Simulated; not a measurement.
# DyN, r2SCAN: a self-consistent calculation at fixed positions

Program: an electronic-structure code (development build), plane waves with its own PAW datasets. The cell is a known structure type with other elements put in, at an estimated volume. It was generated, and needn't be a real material.

## Input

Lengths are in Å, energies in eV and positions fractional. Keys for the starting density, mixing and convergence are left out.

```yaml
crystal:
  lattice:
    - [0.0, 2.39215992, 2.39215992]
    - [2.39215992, 0.0, 2.39215992]
    - [2.39215992, 2.39215992, 0.0]
  atoms:
    - { symbol: Dy, position: [0.0, 0.0, 0.0], spin: 5.0 }
    - { symbol: "N", position: [0.5, 0.5, 0.5] }
kpoints:
  mp_grid: { grid: [6, 6, 6], shift: [0.0, 0.0, 0.0] }
magnetization:
  spin_polarized: true
scf:
  occupations: { method: fermi_dirac }
hamiltonian:
  pseudopotentials: { kind: paw }
  xc: r2scan
basis:
  ecutwfc: 500
```

## Result

- Free energy: -11006.6728 eV per cell, -5503.3364 eV per atom (its zero depends on the PAW datasets)
- Energy extrapolated to zero smearing: -11006.6641 eV per cell
- Valence electrons: 25
- k-points at the start of the run: 112 (the crystal's symmetry wasn't imposed)
- Spin: collinear
- Total spin moment of the cell: about 5.0 μB

Electrons near each atom are the smooth valence density's integral over a sphere (radii in Å: Dy 1.40, N 1.02). The spheres may overlap, only waves up to 11 Å⁻¹ are summed, and the values aren't ionic charges. The spin moments are the program's own, from other spheres that don't overlap.

| Atom | Electrons | Spin moment, μB |
|---|---|---|
| Dy 1 | 18.00 | 4.96 |
| N 2 | 4.94 | -0.02 |

Long-wave Fourier components of the smooth valence density, as its integral over the cell times exp(-iG·r), in electrons:

| h k l | d, Å | Re | Im |
|---|---|---|---|
| 0 0 1 | 2.762 | 8.49 | 0.00 |
| 0 1 0 | 2.762 | 8.52 | 0.00 |
| 1 0 0 | 2.762 | 8.49 | 0.00 |
| 1 1 1 | 2.762 | 8.49 | 0.00 |
| 0 1 1 | 2.392 | 13.2 | 0.00 |
| 1 0 1 | 2.392 | 13.2 | 0.00 |
| 1 1 0 | 2.392 | 13.2 | 0.00 |
| 0 1 -1 | 1.692 | 8.09 | 0.00 |
| 1 0 -1 | 1.692 | 8.06 | 0.00 |
| 1 1 2 | 1.692 | 8.06 | 0.00 |
| 1 -1 0 | 1.692 | 8.09 | 0.00 |
| 1 2 1 | 1.692 | 8.09 | 0.00 |
| 2 1 1 | 1.692 | 8.06 | 0.00 |
| 0 1 2 | 1.442 | 4.13 | 0.00 |

This state isn't known to be the ground state. An open f shell has many self-consistent states, and a run often ends in a higher one.
